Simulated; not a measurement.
# N2SiCl6, PBE: a self-consistent calculation at fixed positions

Program: an electronic-structure code (development build), plane waves with its own PAW datasets. The cell is a known structure type with other elements put in, at an estimated volume. It was generated, and needn't be a real material.

## Input

Lengths are in Å, energies in eV and positions fractional. Keys for the starting density, mixing and convergence are left out.

```yaml
crystal:
  lattice:
    - [3.669626, 6.355977, 0.0]
    - [-3.669626, 6.355977, 0.0]
    - [0.0, 0.0, 6.085589]
  atoms:
    - { symbol: "N", position: [0.33333, 0.33334, 0.33] }
    - { symbol: "N", position: [0.66667, 0.66666, 0.67] }
    - { symbol: Si, position: [0.0, 0.0, 0.0] }
    - { symbol: Cl, position: [0.139, 0.722, 0.799] }
    - { symbol: Cl, position: [0.139, 0.139, 0.799] }
    - { symbol: Cl, position: [0.722, 0.139, 0.799] }
    - { symbol: Cl, position: [0.861, 0.278, 0.201] }
    - { symbol: Cl, position: [0.278, 0.861, 0.201] }
    - { symbol: Cl, position: [0.861, 0.861, 0.201] }
kpoints:
  mp_grid: { grid: [3, 3, 3], shift: [0.0, 0.0, 0.5] }
magnetization:
  spin_polarized: false
scf:
  occupations: { method: fermi_dirac }
  lower_state_search: "off"
hamiltonian:
  pseudopotentials: { kind: paw }
  xc: pbe
basis:
  ecutwfc: 420
```

## Result

- Free energy: -7869.0048 eV per cell, -874.3339 eV per atom (its zero depends on the PAW datasets)
- Energy extrapolated to zero smearing: -7868.4964 eV per cell
- Valence electrons: 56
- k-points at the start of the run: 7
- Spin: not polarised

Electrons near each atom are the smooth valence density's integral over a sphere (radii in Å: N 1.02, Si 1.40, Cl 1.28). The spheres may overlap, only waves up to 11 Å⁻¹ are summed, and the values aren't ionic charges.

| Atom | Electrons |
|---|---|
| N 1 | 3.95 |
| N 2 | 3.95 |
| Si 3 | 4.49 |
| Cl 4 | 6.17 |
| Cl 5 | 6.17 |
| Cl 6 | 6.17 |
| Cl 7 | 6.17 |
| Cl 8 | 6.17 |
| Cl 9 | 6.17 |

Long-wave Fourier components of the smooth valence density, as its integral over the cell times exp(-iG·r), in electrons:

| h k l | d, Å | Re | Im |
|---|---|---|---|
| 0 1 0 | 6.356 | 11.7 | 0.00 |
| 1 1 0 | 6.356 | 11.7 | 0.00 |
| 1 0 0 | 6.356 | 11.7 | 0.00 |
| 0 0 1 | 6.086 | 9.27 | 0.00 |
| 0 1 1 | 4.396 | 6.44 | 0.00 |
| 0 1 -1 | 4.396 | 8.02 | 0.00 |
| 1 0 1 | 4.396 | 6.44 | 0.00 |
| 1 0 -1 | 4.396 | 8.02 | 0.00 |
| 1 1 1 | 4.396 | 8.02 | 0.00 |
| 1 1 -1 | 4.396 | 6.44 | 0.00 |
| 1 2 0 | 3.670 | 2.25 | 0.00 |
| 1 -1 0 | 3.670 | 2.25 | 0.00 |
| 2 1 0 | 3.670 | 2.25 | 0.00 |
| 0 2 0 | 3.178 | -11.7 | 0.00 |

This state isn't known to be the ground state.
